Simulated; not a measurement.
# Au4Dy6, PBE: a self-consistent calculation at fixed positions

Program: an electronic-structure code (development build), plane waves with its own PAW datasets. The cell is a known structure type with other elements put in, at an estimated volume. It was generated, and needn't be a real material.

## Input

Lengths are in Å, energies in eV and positions fractional. Keys for the starting density, mixing and convergence are left out.

```yaml
crystal:
  lattice:
    - [8.09899643, 0.0, 0.0]
    - [0.0, 8.09899643, 0.0]
    - [0.0, 0.0, 3.92638994]
  atoms:
    - { symbol: Au, position: [0.63399, 0.13399, 0.0] }
    - { symbol: Au, position: [0.86601, 0.63399, 0.0] }
    - { symbol: Au, position: [0.36601, 0.86601, 0.0] }
    - { symbol: Au, position: [0.13399, 0.36601, 0.0] }
    - { symbol: Dy, position: [0.0, 0.0, 0.0], spin: 5.0 }
    - { symbol: Dy, position: [0.5, 0.5, 0.0], spin: -5.0 }
    - { symbol: Dy, position: [0.16226, 0.66226, 0.5], spin: 5.0 }
    - { symbol: Dy, position: [0.33774, 0.16226, 0.5], spin: -5.0 }
    - { symbol: Dy, position: [0.83774, 0.33774, 0.5], spin: 5.0 }
    - { symbol: Dy, position: [0.66226, 0.83774, 0.5], spin: -5.0 }
kpoints:
  mp_grid: { grid: [3, 3, 5], shift: [0.5, 0.5, 0.5] }
magnetization:
  spin_polarized: true
scf:
  occupations: { method: fermi_dirac }
hamiltonian:
  pseudopotentials: { kind: paw }
  xc: pbe
basis:
  ecutwfc: 420
```

## Result

- Free energy: -116237.2301 eV per cell, -11623.7230 eV per atom (its zero depends on the PAW datasets)
- Energy extrapolated to zero smearing: -116236.7613 eV per cell
- Valence electrons: 196
- k-points at the start of the run: 23 (the crystal's symmetry wasn't imposed)
- Spin: collinear
- Total spin moment of the cell: about 0.0 μB

Electrons near each atom are the smooth valence density's integral over a sphere (radii in Å: Au 1.40, Dy 1.40). The spheres may overlap, only waves up to 11 Å⁻¹ are summed, and the values aren't ionic charges. The spin moments are the program's own, from other spheres that don't overlap.

| Atom | Electrons | Spin moment, μB |
|---|---|---|
| Au 1 | 17.92 | 0.00 |
| Au 2 | 17.92 | 0.00 |
| Au 3 | 17.92 | 0.00 |
| Au 4 | 17.92 | 0.00 |
| Dy 5 | 17.82 | 4.61 |
| Dy 6 | 17.82 | -4.61 |
| Dy 7 | 17.81 | 4.60 |
| Dy 8 | 17.81 | -4.60 |
| Dy 9 | 17.81 | 4.60 |
| Dy 10 | 17.81 | -4.60 |

Long-wave Fourier components of the smooth valence density, as its integral over the cell times exp(-iG·r), in electrons:

| h k l | d, Å | Re | Im |
|---|---|---|---|
| 1 1 0 | 5.727 | -13.9 | 0.00 |
| 1 -1 0 | 5.727 | -13.9 | 0.00 |
| 0 2 0 | 4.050 | -3.72 | 0.00 |
| 2 0 0 | 4.050 | -3.73 | 0.00 |
| 0 0 1 | 3.926 | 27.3 | 0.00 |
| 1 2 0 | 3.622 | -2.96 | 0.00 |
| 1 -2 0 | 3.622 | 2.96 | 0.00 |
| 2 1 0 | 3.622 | 2.96 | 0.00 |
| 2 -1 0 | 3.622 | -2.96 | 0.00 |
| 1 1 1 | 3.238 | 18.9 | 0.00 |
| 1 1 -1 | 3.238 | 18.9 | 0.00 |
| 1 -1 1 | 3.238 | 18.9 | 0.00 |
| 1 -1 -1 | 3.238 | 18.9 | 0.00 |
| 2 2 0 | 2.863 | 34.8 | 0.00 |

This state isn't known to be the ground state. An open f shell has many self-consistent states, and a run often ends in a higher one.
